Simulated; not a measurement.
# Ho4Sn2Ge4, PBE: a self-consistent calculation at fixed positions

Program: an electronic-structure code (development build), plane waves with its own PAW datasets. The cell is a known structure type with other elements put in, then strained and with its atoms displaced. It was generated, and needn't be a real material.

## Input

Lengths are in Å, energies in eV and positions fractional. Keys for the starting density, mixing and convergence are left out.

```yaml
crystal:
  lattice:
    - [7.088348, -0.023125, -0.014665]
    - [-0.023125, 7.262478, 0.12069]
    - [-0.008408, 0.069194, 4.273439]
  atoms:
    - { symbol: Ho, position: [0.17581, 0.679325, 0.488242] }
    - { symbol: Ho, position: [0.335911, 0.168266, 0.490119] }
    - { symbol: Ho, position: [0.818951, 0.333404, 0.495303] }
    - { symbol: Ho, position: [0.679613, 0.821205, 0.496835] }
    - { symbol: Sn, position: [0.003379, 0.008794, 0.990918] }
    - { symbol: Sn, position: [0.500176, 0.502459, 0.002665] }
    - { symbol: Ge, position: [0.376254, 0.876723, 0.995113] }
    - { symbol: Ge, position: [0.131969, 0.374867, 0.001174] }
    - { symbol: Ge, position: [0.622278, 0.119475, 0.992881] }
    - { symbol: Ge, position: [0.882876, 0.617401, 0.00878] }
kpoints:
  mp_grid: { grid: [3, 3, 4], shift: [0.0, 0.5, 0.5] }
magnetization:
  spin_polarized: false
scf:
  occupations: { method: fermi_dirac }
  lower_state_search: "off"
hamiltonian:
  pseudopotentials: { kind: paw }
  xc: pbe
basis:
  ecutwfc: 420
```

## Result

- Free energy: -74503.0935 eV per cell, -7450.3094 eV per atom (its zero depends on the PAW datasets)
- Energy extrapolated to zero smearing: -74501.7668 eV per cell
- Valence electrons: 168
- k-points at the start of the run: 18
- Spin: not polarised

Electrons near each atom are the smooth valence density's integral over a sphere (radii in Å: Ho 1.40, Sn 1.40, Ge 1.40). The spheres may overlap, only waves up to 11 Å⁻¹ are summed, and the values aren't ionic charges.

| Atom | Electrons |
|---|---|
| Ho 1 | 19.02 |
| Ho 2 | 19.02 |
| Ho 3 | 19.01 |
| Ho 4 | 19.01 |
| Sn 5 | 12.25 |
| Sn 6 | 12.27 |
| Ge 7 | 13.16 |
| Ge 8 | 13.12 |
| Ge 9 | 13.15 |
| Ge 10 | 13.13 |

Long-wave Fourier components of the smooth valence density, as its integral over the cell times exp(-iG·r), in electrons:

| h k l | d, Å | Re | Im |
|---|---|---|---|
| 0 1 0 | 7.260 | -0.14 | 0.57 |
| 1 0 0 | 7.088 | -1.59 | -0.05 |
| 1 -1 0 | 5.088 | -17.6 | -2.86 |
| 1 1 0 | 5.056 | -16.7 | -0.46 |
| 0 0 1 | 4.272 | 0.61 | -2.50 |
| 0 1 1 | 3.736 | 0.61 | 0.30 |
| 1 0 -1 | 3.665 | 1.84 | -1.50 |
| 1 0 1 | 3.652 | 0.04 | -2.42 |
| 0 1 -1 | 3.630 | -0.49 | -3.48 |
| 0 2 0 | 3.630 | -13.8 | -1.05 |
| 2 0 0 | 3.544 | -16.1 | 0.60 |
| 1 -1 -1 | 3.314 | 10.4 | 3.06 |
| 1 1 1 | 3.296 | 8.60 | 0.86 |
| 1 -2 0 | 3.239 | 13.8 | 0.23 |

This state isn't known to be the ground state.
